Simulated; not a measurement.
# H2Na5AgS, a composed functional: a self-consistent calculation at fixed positions

Program: an electronic-structure code (development build), plane waves with its own PAW datasets. The cell is a known structure type with other elements put in, then strained and with its atoms displaced. It was generated, and needn't be a real material.

## Input

Lengths are in Å, energies in eV and positions fractional. Keys for the starting density, mixing and convergence are left out.

```yaml
crystal:
  lattice:
    - [4.714135, 1.9e-05, 0.018037]
    - [1.9e-05, 4.496263, -0.151468]
    - [0.032473, -0.272706, 8.305009]
  atoms:
    - { symbol: H, position: [0.989554, 0.992619, 0.219857] }
    - { symbol: H, position: [0.019698, 0.989273, 0.786018] }
    - { symbol: Na, position: [0.502536, 0.02258, 0.267441] }
    - { symbol: Na, position: [0.018, 0.48407, 0.276412] }
    - { symbol: Na, position: [0.501997, 0.999002, 0.745245] }
    - { symbol: Na, position: [0.9825, 0.510106, 0.720294] }
    - { symbol: Ag, position: [0.988009, 0.984735, 0.99797] }
    - { symbol: Na, position: [0.012719, 0.986278, 0.493082] }
    - { symbol: S, position: [0.513247, 0.528464, 0.516515] }
kpoints:
  mp_grid: { grid: [4, 4, 2], shift: [0.5, 0.5, 0.0] }
magnetization:
  spin_polarized: false
scf:
  occupations: { method: fermi_dirac, width: 0.0278 }
  lower_state_search: "off"
hamiltonian:
  pseudopotentials: { kind: paw }
  xc:
    exchange: { pbe: { weight: 1.0, kappa: 0.518, mu: 0.1339 } }
    correlation: pbe
basis:
  ecutwfc: 420
```

## Result

- Free energy: -15806.0369 eV per cell, -1756.2263 eV per atom (its zero depends on the PAW datasets)
- Energy extrapolated to zero smearing: -15806.0309 eV per cell
- Valence electrons: 72
- k-points at the start of the run: 16
- Spin: not polarised

Electrons near each atom are the smooth valence density's integral over a sphere (radii in Å: H 0.66, Na 1.40, Ag 1.40, S 1.32). The spheres may overlap, only waves up to 11 Å⁻¹ are summed, and the values aren't ionic charges.

| Atom | Electrons |
|---|---|
| H 1 | 0.63 |
| H 2 | 0.64 |
| Na 3 | 8.29 |
| Na 4 | 8.31 |
| Na 5 | 8.32 |
| Na 6 | 8.34 |
| Ag 7 | 18.04 |
| Na 8 | 8.33 |
| S 9 | 5.21 |

Long-wave Fourier components of the smooth valence density, as its integral over the cell times exp(-iG·r), in electrons:

| h k l | d, Å | Re | Im |
|---|---|---|---|
| 0 0 1 | 8.291 | 0.43 | 0.45 |
| 1 0 0 | 4.714 | 20.6 | 1.13 |
| 0 1 0 | 4.489 | 20.5 | 1.74 |
| 0 0 2 | 4.146 | -3.50 | 1.12 |
| 1 0 1 | 4.112 | 8.90 | 0.75 |
| 1 0 -1 | 4.084 | 11.9 | 1.97 |
| 0 1 -1 | 4.062 | 15.7 | 0.68 |
| 0 1 1 | 3.842 | 10.5 | -0.13 |
| 1 1 0 | 3.251 | -2.92 | 2.44 |
| 1 -1 0 | 3.250 | -2.53 | -1.72 |
| 0 1 -2 | 3.152 | 14.2 | 0.49 |
| 1 0 2 | 3.125 | 16.7 | 0.80 |
| 1 0 -2 | 3.101 | 15.4 | 0.32 |
| 1 -1 1 | 3.083 | 8.65 | 0.64 |

This state isn't known to be the ground state.
